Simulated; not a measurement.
# Cd4O4, r2SCAN: a self-consistent calculation at fixed positions

Program: an electronic-structure code (development build), plane waves with its own PAW datasets. The cell is a known structure type with other elements put in, at an estimated volume. It was generated, and needn't be a real material.

## Input

Lengths are in Å, energies in eV and positions fractional. Keys for the starting density, mixing and convergence are left out.

```yaml
crystal:
  lattice:
    - [5.597283, 0.0, 0.0]
    - [0.0, 4.536925, 0.0]
    - [0.0, 0.0, 5.215326]
  atoms:
    - { symbol: Cd, position: [0.9792, 0.25, 0.2309] }
    - { symbol: Cd, position: [0.5208, 0.75, 0.2309] }
    - { symbol: Cd, position: [0.4792, 0.25, 0.7691] }
    - { symbol: Cd, position: [0.0208, 0.75, 0.7691] }
    - { symbol: O, position: [0.0886, 0.25, 0.8691] }
    - { symbol: O, position: [0.4114, 0.75, 0.8691] }
    - { symbol: O, position: [0.5886, 0.25, 0.1309] }
    - { symbol: O, position: [0.9114, 0.75, 0.1309] }
kpoints:
  mp_grid: { grid: [3, 4, 4], shift: [0.5, 0.5, 0.0] }
magnetization:
  spin_polarized: false
scf:
  occupations: { method: fermi_dirac }
  lower_state_search: "off"
hamiltonian:
  pseudopotentials: { kind: paw }
  xc: r2scan
basis:
  ecutwfc: 500
```

## Result

- Free energy: -35341.1137 eV per cell, -4417.6392 eV per atom (its zero depends on the PAW datasets)
- Energy extrapolated to zero smearing: -35341.0903 eV per cell
- Valence electrons: 104
- k-points at the start of the run: 12
- Spin: not polarised

Electrons near each atom are the smooth valence density's integral over a sphere (radii in Å: Cd 1.40, O 0.95). The spheres may overlap, only waves up to 11 Å⁻¹ are summed, and the values aren't ionic charges.

| Atom | Electrons |
|---|---|
| Cd 1 | 18.79 |
| Cd 2 | 18.79 |
| Cd 3 | 18.79 |
| Cd 4 | 18.79 |
| O 5 | 5.63 |
| O 6 | 5.63 |
| O 7 | 5.63 |
| O 8 | 5.63 |

Long-wave Fourier components of the smooth valence density, as the integral over the cell of the density times exp(-iG·r), in electrons:

| h k l | d, Å | Re | Im |
|---|---|---|---|
| 0 0 1 | 5.215 | 23.5 | 0.00 |
| 1 0 1 | 3.816 | 15.9 | 0.00 |
| 1 0 -1 | 3.816 | -15.9 | 0.00 |
| 1 1 1 | 2.920 | -40.9 | 0.00 |
| 1 1 -1 | 2.920 | 40.9 | 0.00 |
| 1 -1 1 | 2.920 | 40.9 | 0.00 |
| 1 -1 -1 | 2.920 | -40.9 | 0.00 |
| 2 0 0 | 2.799 | 57.2 | 0.00 |
| 0 0 2 | 2.608 | -48.8 | 0.00 |
| 2 0 1 | 2.466 | 9.83 | 0.00 |
| 2 0 -1 | 2.466 | 9.83 | 0.00 |
| 2 1 0 | 2.382 | -1.70 | 0.00 |
| 2 -1 0 | 2.382 | 1.70 | 0.00 |
| 1 0 2 | 2.364 | 9.04 | 0.00 |

This state isn't known to be the ground state.
